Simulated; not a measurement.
# La2Zn8, revPBE: a self-consistent calculation at fixed positions

Program: an electronic-structure code (development build), plane waves with its own PAW datasets. The cell is strained, with displaced atoms. It was generated, and needn't be a real material.

## Input

Lengths are in Å, energies in eV and positions fractional. Keys for the starting density, mixing and convergence are left out.

```yaml
crystal:
  lattice:
    - [3.405346, 5.128079, 0.01973]
    - [3.138109, -4.963777, 0.060863]
    - [-0.077822, 0.02442, -6.304154]
  atoms:
    - { symbol: La, position: [0.740308, 0.260513, 0.769637] }
    - { symbol: La, position: [0.253332, 0.724725, 0.26503] }
    - { symbol: Zn, position: [0.195902, 0.863742, 0.790709] }
    - { symbol: Zn, position: [0.857675, 0.15274, 0.255463] }
    - { symbol: Zn, position: [0.384755, 0.594528, 0.758597] }
    - { symbol: Zn, position: [0.594886, 0.405398, 0.263189] }
    - { symbol: Zn, position: [0.207493, 0.171109, 0.978467] }
    - { symbol: Zn, position: [0.810945, 0.833686, 0.508678] }
    - { symbol: Zn, position: [0.792589, 0.756941, 0.011684] }
    - { symbol: Zn, position: [0.210006, 0.216186, 0.506889] }
kpoints:
  mp_grid: { grid: [3, 4, 3], shift: [0.0, 0.5, 0.5] }
magnetization:
  spin_polarized: false
scf:
  occupations: { method: fermi_dirac }
  lower_state_search: "off"
hamiltonian:
  pseudopotentials: { kind: paw }
  xc: revpbe
basis:
  ecutwfc: 420
```

## Result

- Free energy: -39099.3252 eV per cell, -3909.9325 eV per atom (its zero depends on the PAW datasets)
- Energy extrapolated to zero smearing: -39099.2357 eV per cell
- Valence electrons: 118
- k-points at the start of the run: 18
- Spin: not polarised

Electrons near each atom are the smooth valence density's integral over a sphere (radii in Å: La 1.40, Zn 1.40). The spheres may overlap, only waves up to 11 Å⁻¹ are summed, and the values aren't ionic charges.

| Atom | Electrons |
|---|---|
| La 1 | 8.15 |
| La 2 | 8.12 |
| Zn 3 | 11.60 |
| Zn 4 | 11.36 |
| Zn 5 | 11.28 |
| Zn 6 | 11.22 |
| Zn 7 | 11.46 |
| Zn 8 | 11.23 |
| Zn 9 | 11.26 |
| Zn 10 | 11.29 |

Long-wave Fourier components of the smooth valence density, as its integral over the cell times exp(-iG·r), in electrons:

| h k l | d, Å | Re | Im |
|---|---|---|---|
| 0 0 1 | 6.303 | 2.24 | 1.39 |
| 1 0 0 | 5.618 | 5.05 | -3.28 |
| 0 1 0 | 5.359 | 6.78 | -0.70 |
| 1 -1 0 | 5.041 | 24.8 | -1.04 |
| 1 0 -1 | 4.229 | -18.3 | 0.45 |
| 1 0 1 | 4.160 | 18.2 | -3.61 |
| 0 1 -1 | 4.134 | 12.0 | 1.81 |
| 0 1 1 | 4.033 | -12.5 | 5.98 |
| 1 -1 1 | 3.954 | -0.97 | -9.07 |
| 1 -1 -1 | 3.920 | -2.90 | -5.87 |
| 1 1 0 | 3.268 | 15.5 | -2.49 |
| 0 0 2 | 3.151 | -7.39 | 8.41 |
| 2 -1 0 | 3.054 | -0.24 | 4.64 |
| 1 1 -1 | 2.931 | -2.40 | -5.11 |

This state isn't known to be the ground state.
